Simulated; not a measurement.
# Pb4Pd2, r2SCAN: a self-consistent calculation at fixed positions

Program: an electronic-structure code (development build), plane waves with its own PAW datasets. The cell is strained, with displaced atoms. It was generated, and needn't be a real material.

## Input

Lengths are in Å, energies in eV and positions fractional. Keys for the starting density, mixing and convergence are left out.

```yaml
crystal:
  lattice:
    - [-3.515593, 3.518402, 2.986465]
    - [3.527373, -3.488375, 2.965041]
    - [3.437667, 3.410449, -2.951208]
  atoms:
    - { symbol: Pb, position: [0.628876, 0.167238, 0.816967] }
    - { symbol: Pb, position: [0.143222, 0.334644, 0.483304] }
    - { symbol: Pb, position: [0.355328, 0.851973, 0.169961] }
    - { symbol: Pb, position: [0.832497, 0.641686, 0.478821] }
    - { symbol: Pd, position: [0.250724, 0.260792, 0.990481] }
    - { symbol: Pd, position: [0.755406, 0.778053, 0.014373] }
kpoints:
  mp_grid: { grid: [4, 4, 4], shift: [0.0, 0.0, 0.0] }
magnetization:
  spin_polarized: false
scf:
  occupations: { method: fermi_dirac, width: 0.0166 }
  lower_state_search: "off"
hamiltonian:
  pseudopotentials: { kind: paw }
  xc: r2scan
basis:
  ecutwfc: 500
```

## Result

- Free energy: -61656.1027 eV per cell, -10276.0171 eV per atom (its zero depends on the PAW datasets)
- Energy extrapolated to zero smearing: -61656.1007 eV per cell
- Valence electrons: 92
- k-points at the start of the run: 36
- Spin: not polarised

Electrons near each atom are the smooth valence density's integral over a sphere (radii in Å: Pb 1.40, Pd 1.40). The spheres may overlap, only waves up to 11 Å⁻¹ are summed, and the values aren't ionic charges.

| Atom | Electrons |
|---|---|
| Pb 1 | 12.02 |
| Pb 2 | 12.03 |
| Pb 3 | 12.02 |
| Pb 4 | 12.01 |
| Pd 5 | 17.26 |
| Pd 6 | 17.26 |

Long-wave Fourier components of the smooth valence density, as the integral over the cell of the density times exp(-iG·r), in electrons:

| h k l | d, Å | Re | Im |
|---|---|---|---|
| 1 -1 0 | 4.967 | 16.8 | 0.80 |
| 0 0 1 | 4.857 | 18.5 | -2.61 |
| 1 0 0 | 4.537 | -1.49 | 0.20 |
| 0 1 0 | 4.533 | 1.16 | -1.74 |
| 1 0 -1 | 4.515 | -5.57 | 0.57 |
| 0 1 -1 | 4.492 | 0.53 | 0.60 |
| 1 -1 -1 | 3.482 | 10.1 | 3.09 |
| 1 -1 1 | 3.464 | 13.9 | 0.64 |
| 1 1 -1 | 2.976 | 6.37 | 2.64 |
| 2 -1 0 | 2.778 | 22.9 | 2.62 |
| 2 -1 -1 | 2.778 | -19.2 | -0.11 |
| 1 -2 0 | 2.776 | -17.2 | 0.41 |
| 1 -2 1 | 2.761 | 21.9 | 2.46 |
| 0 1 1 | 2.747 | 24.0 | 0.85 |

This state isn't known to be the ground state.
